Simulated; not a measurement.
# Ge4O7Fe, r2SCAN: a self-consistent calculation at fixed positions

Program: an electronic-structure code (development build), plane waves with its own PAW datasets. The cell is a crystal's, with a point defect. It was generated, and needn't be a real material.

## Input

Lengths are in Å, energies in eV and positions fractional. Keys for the starting density, mixing and convergence are left out.

```yaml
crystal:
  lattice:
    - [3.292546, 4.374039, 0.044592]
    - [3.281573, -4.365725, 0.010518]
    - [1.012971, -0.017317, -4.707917]
  atoms:
    - { symbol: Ge, position: [0.301356, 0.691934, 0.000938] }
    - { symbol: Ge, position: [0.670544, 0.278419, 0.032473] }
    - { symbol: Ge, position: [0.284912, 0.25143, 0.581234] }
    - { symbol: Ge, position: [0.759535, 0.742676, 0.45532] }
    - { symbol: O, position: [0.017571, 0.016041, 0.479151] }
    - { symbol: O, position: [0.391736, 0.367776, 0.301881] }
    - { symbol: O, position: [0.63523, 0.611107, 0.744159] }
    - { symbol: O, position: [0.349985, 0.055198, 0.835644] }
    - { symbol: O, position: [0.949534, 0.577855, 0.223176] }
    - { symbol: O, position: [0.588602, 0.942278, 0.236636] }
    - { symbol: O, position: [0.084007, 0.385164, 0.787915] }
    - { symbol: Fe, position: [0.090075, 0.206436, 0.13436] }
kpoints:
  mp_grid: { grid: [4, 4, 4], shift: [0.5, 0.5, 0.5] }
magnetization:
  spin_polarized: false
scf:
  occupations: { method: fermi_dirac }
  lower_state_search: "off"
hamiltonian:
  pseudopotentials: { kind: paw }
  xc: r2scan
basis:
  ecutwfc: 500
```

## Result

- Free energy: -25663.7275 eV per cell, -2138.6440 eV per atom (its zero depends on the PAW datasets)
- Energy extrapolated to zero smearing: -25663.6600 eV per cell
- Valence electrons: 114
- k-points at the start of the run: 32
- Spin: not polarised

Electrons near each atom are the smooth valence density's integral over a sphere (radii in Å: Ge 1.40, O 0.95, Fe 1.40). The spheres may overlap, only waves up to 11 Å⁻¹ are summed, and the values aren't ionic charges.

| Atom | Electrons |
|---|---|
| Ge 1 | 13.07 |
| Ge 2 | 13.20 |
| Ge 3 | 16.98 |
| Ge 4 | 15.49 |
| O 5 | 5.99 |
| O 6 | 6.32 |
| O 7 | 6.07 |
| O 8 | 5.90 |
| O 9 | 5.70 |
| O 10 | 5.74 |
| O 11 | 5.86 |
| Fe 12 | 16.76 |

Long-wave Fourier components of the smooth valence density, as its integral over the cell times exp(-iG·r), in electrons:

| h k l | d, Å | Re | Im |
|---|---|---|---|
| 1 0 0 | 5.194 | 0.23 | -10.6 |
| 0 1 0 | 5.174 | -4.41 | -16.1 |
| 0 0 1 | 4.716 | 9.11 | -11.4 |
| 1 -1 0 | 4.370 | 20.2 | 4.31 |
| 0 1 1 | 3.817 | -6.62 | -12.3 |
| 1 0 1 | 3.804 | 4.41 | -14.7 |
| 1 0 -1 | 3.245 | -10.7 | -0.01 |
| 0 1 -1 | 3.227 | -4.12 | -5.20 |
| 1 1 0 | 3.219 | -16.2 | -8.33 |
| 1 -1 -1 | 3.218 | -40.6 | 6.99 |
| 1 -1 1 | 3.193 | -29.8 | 7.19 |
| 1 1 1 | 2.951 | 29.4 | -8.25 |
| 2 -1 0 | 2.658 | 19.3 | 3.95 |
| 1 -2 0 | 2.650 | 7.11 | 9.60 |

This state isn't known to be the ground state.
